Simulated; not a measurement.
# CaPd2Ge2, PBE with spin-orbit coupling: a self-consistent calculation at fixed positions

Program: an electronic-structure code (development build), plane waves with its own PAW datasets. The cell is a known structure type with other elements put in, then strained and with its atoms displaced. It was generated, and needn't be a real material.

## Input

Lengths are in Å, energies in eV and positions fractional. Keys for the starting density, mixing and convergence are left out.

```yaml
crystal:
  lattice:
    - [0.042027, 4.245465, -0.054942]
    - [4.300105, 0.042027, -0.028844]
    - [2.20437, 2.207183, -5.000708]
  atoms:
    - { symbol: Ca, position: [0.946363, 0.084117, 0.941611] }
    - { symbol: Pd, position: [0.762507, 0.268043, 0.501747], spin: 1, spin_axis: [0.37401, 0.37449, -0.84846] }
    - { symbol: Pd, position: [0.27127, 0.747187, 0.57803], spin: 1, spin_axis: [0.37401, 0.37449, -0.84846] }
    - { symbol: Ge, position: [0.367072, 0.360113, 0.271916] }
    - { symbol: Ge, position: [0.634727, 0.628931, 0.729621] }
kpoints:
  mp_grid: { grid: [5, 5, 4], shift: [0.0, 0.0, 0.0] }
magnetization:
  noncollinear: true
  spin_orbit: true
scf:
  occupations: { method: fermi_dirac }
hamiltonian:
  pseudopotentials: { kind: paw_fr }
  xc: pbe
basis:
  ecutwfc: 420
```

## Result

- Free energy: -24358.0758 eV per cell, -4871.6152 eV per atom (its zero depends on the PAW datasets)
- Energy extrapolated to zero smearing: -24358.0418 eV per cell
- Valence electrons: 74
- k-points at the start of the run: 100
- Spin: spinor wavefunctions, with every site's spin moment under 0.01 μB

Electrons near each atom are the smooth valence density's integral over a sphere (radii in Å: Ca 1.40, Pd 1.40, Ge 1.40). The spheres may overlap, only waves up to 11 Å⁻¹ are summed, and the values aren't ionic charges.

| Atom | Electrons |
|---|---|
| Ca 1 | 8.57 |
| Pd 2 | 17.65 |
| Pd 3 | 17.85 |
| Ge 4 | 13.20 |
| Ge 5 | 13.94 |

Long-wave Fourier components of the smooth valence density, as its integral over the cell times exp(-iG·r), in electrons:

| h k l | d, Å | Re | Im |
|---|---|---|---|
| 0 0 1 | 4.957 | -24.6 | 10.2 |
| 0 1 1 | 3.963 | -12.3 | -0.11 |
| 1 0 1 | 3.938 | -2.28 | 2.06 |
| 0 1 0 | 3.926 | -10.6 | -3.87 |
| 1 0 0 | 3.866 | -8.98 | 2.43 |
| 1 1 1 | 3.050 | 3.85 | 10.6 |
| 1 -1 0 | 2.991 | -0.26 | 4.86 |
| 1 0 2 | 2.640 | 9.06 | 10.0 |
| 0 1 2 | 2.637 | 26.9 | -2.98 |
| 1 1 2 | 2.630 | 16.4 | -8.94 |
| 0 1 -1 | 2.604 | 23.7 | -2.01 |
| 1 0 -1 | 2.576 | 15.2 | -0.76 |
| 1 -1 1 | 2.571 | 17.4 | -1.19 |
| 1 1 0 | 2.566 | 22.7 | -4.14 |

This state isn't known to be the ground state.
